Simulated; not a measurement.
# W4C4, a composed functional: a self-consistent calculation at fixed positions

Program: an electronic-structure code (development build), plane waves with its own PAW datasets. The cell is strained, with displaced atoms. It was generated, and needn't be a real material.

## Input

Lengths are in Å, energies in eV and positions fractional. Keys for the starting density, mixing and convergence are left out.

```yaml
crystal:
  lattice:
    - [4.493514, 2.650374, -2.88017]
    - [-1.45985, 2.517429, 2.82055]
    - [1.479787, -2.596088, 2.90061]
  atoms:
    - { symbol: W, position: [0.976633, 0.065707, 0.993917] }
    - { symbol: W, position: [0.97283, 0.521571, 0.485987] }
    - { symbol: W, position: [0.455309, 0.51079, 0.977703] }
    - { symbol: W, position: [0.486867, 0.925116, 0.493937] }
    - { symbol: C, position: [0.363785, 0.293247, 0.431597] }
    - { symbol: C, position: [0.345927, 0.951553, 0.966436] }
    - { symbol: C, position: [0.87165, 0.915894, 0.483692] }
    - { symbol: C, position: [0.789601, 0.427771, 0.908888] }
kpoints:
  mp_grid: { grid: [4, 5, 5], shift: [0.5, 0.5, 0.5] }
magnetization:
  spin_polarized: false
scf:
  occupations: { method: fermi_dirac }
  lower_state_search: "off"
hamiltonian:
  pseudopotentials: { kind: paw }
  xc:
    exchange: { pbe: { weight: 1.0, kappa: 1.166, mu: 0.1364 } }
    correlation: { pbe: { weight: 1.0, beta: 0.0363 } }
basis:
  ecutwfc: 420
```

## Result

- Free energy: -42140.1434 eV per cell, -5267.5179 eV per atom (its zero depends on the PAW datasets)
- Energy extrapolated to zero smearing: -42140.0968 eV per cell
- Valence electrons: 72
- k-points at the start of the run: 50
- Spin: not polarised

Electrons near each atom are the smooth valence density's integral over a sphere (radii in Å: W 1.40, C 1.06). The spheres may overlap, only waves up to 11 Å⁻¹ are summed, and the values aren't ionic charges.

| Atom | Electrons |
|---|---|
| W 1 | 12.93 |
| W 2 | 12.91 |
| W 3 | 12.98 |
| W 4 | 13.19 |
| C 5 | 4.07 |
| C 6 | 3.98 |
| C 7 | 4.17 |
| C 8 | 3.90 |

Long-wave Fourier components of the smooth valence density, as its integral over the cell times exp(-iG·r), in electrons:

| h k l | d, Å | Re | Im |
|---|---|---|---|
| 1 0 0 | 5.205 | -0.76 | -0.12 |
| 1 0 -1 | 3.876 | 0.48 | -1.37 |
| 0 0 1 | 3.854 | -0.32 | 1.20 |
| 1 -1 0 | 3.779 | 0.41 | 4.33 |
| 0 1 0 | 3.771 | 0.22 | 0.61 |
| 0 1 -1 | 2.948 | -0.74 | -5.00 |
| 1 -1 -1 | 2.860 | 18.1 | 3.24 |
| 2 0 -1 | 2.676 | -2.61 | 1.60 |
| 1 0 1 | 2.655 | -1.54 | -1.87 |
| 2 -1 0 | 2.639 | 0.30 | -3.00 |
| 1 1 0 | 2.632 | -0.34 | -4.09 |
| 2 0 0 | 2.603 | 20.2 | 14.9 |
| 1 1 -1 | 2.569 | 21.0 | -5.95 |
| 1 -1 1 | 2.562 | 15.9 | 2.55 |

This state isn't known to be the ground state.
